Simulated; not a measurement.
# PtAs2Cl6, r2SCAN: a self-consistent calculation at fixed positions

Program: an electronic-structure code (development build), plane waves with its own PAW datasets. The cell is a known structure type with other elements put in, at an estimated volume, with no exact symmetry. It was generated, and needn't be a real material.

## Input

Lengths are in Å, energies in eV and positions fractional. Keys for the starting density, mixing and convergence are left out.

```yaml
crystal:
  lattice:
    - [0.00088667, 4.48050825, 4.4774801]
    - [4.46229779, 0.01306953, 4.46529823]
    - [4.47786307, 4.48389067, -0.00249575]
  atoms:
    - { symbol: Pt, position: [0.981042, 0.019253, 0.003266] }
    - { symbol: As, position: [0.242274, 0.232156, 0.221698] }
    - { symbol: As, position: [0.757282, 0.730192, 0.759027] }
    - { symbol: Cl, position: [0.794015, 0.241791, 0.22804] }
    - { symbol: Cl, position: [0.249198, 0.777187, 0.212492] }
    - { symbol: Cl, position: [0.225271, 0.777954, 0.771289] }
    - { symbol: Cl, position: [0.771802, 0.256737, 0.776915] }
    - { symbol: Cl, position: [0.24796, 0.239614, 0.749427] }
    - { symbol: Cl, position: [0.7361, 0.782904, 0.235382] }
kpoints:
  mp_grid: { grid: [4, 4, 4], shift: [0.5, 0.5, 0.5] }
magnetization:
  spin_polarized: false
scf:
  occupations: { method: methfessel_paxton, width: 0.0467 }
  lower_state_search: "off"
hamiltonian:
  pseudopotentials: { kind: paw }
  xc: r2scan
basis:
  ecutwfc: 500
```

## Result

- Free energy: -28761.9254 eV per cell, -3195.7695 eV per atom (its zero depends on the PAW datasets)
- Energy extrapolated to zero smearing: -28761.9251 eV per cell
- Valence electrons: 90
- k-points at the start of the run: 32
- Spin: not polarised

Electrons near each atom are the smooth valence density's integral over a sphere (radii in Å: Pt 1.40, As 1.40, Cl 1.28). The spheres may overlap, only waves up to 11 Å⁻¹ are summed, and the values aren't ionic charges.

| Atom | Electrons |
|---|---|
| Pt 1 | 18.69 |
| As 2 | 13.46 |
| As 3 | 13.45 |
| Cl 4 | 6.61 |
| Cl 5 | 6.42 |
| Cl 6 | 6.44 |
| Cl 7 | 6.75 |
| Cl 8 | 6.35 |
| Cl 9 | 6.37 |

Long-wave Fourier components of the smooth valence density, as its integral over the cell times exp(-iG·r), in electrons:

| h k l | d, Å | Re | Im |
|---|---|---|---|
| 0 0 1 | 5.173 | 21.9 | 0.02 |
| 1 1 1 | 5.169 | 14.1 | -1.41 |
| 1 0 0 | 5.168 | 18.6 | 1.48 |
| 0 1 0 | 5.149 | 17.9 | -2.00 |
| 1 0 1 | 4.476 | 0.24 | 0.62 |
| 1 1 0 | 4.473 | -0.32 | -5.63 |
| 0 1 1 | 4.470 | 0.26 | -6.60 |
| 1 1 2 | 3.168 | 23.5 | 6.35 |
| 2 1 1 | 3.167 | 23.6 | 4.32 |
| 1 0 -1 | 3.167 | 24.3 | 0.07 |
| 0 1 -1 | 3.160 | 24.3 | 1.41 |
| 1 -1 0 | 3.157 | 23.9 | 0.86 |
| 1 2 1 | 3.156 | 22.9 | 4.23 |
| 2 1 2 | 2.702 | 12.2 | 2.61 |

This state isn't known to be the ground state.
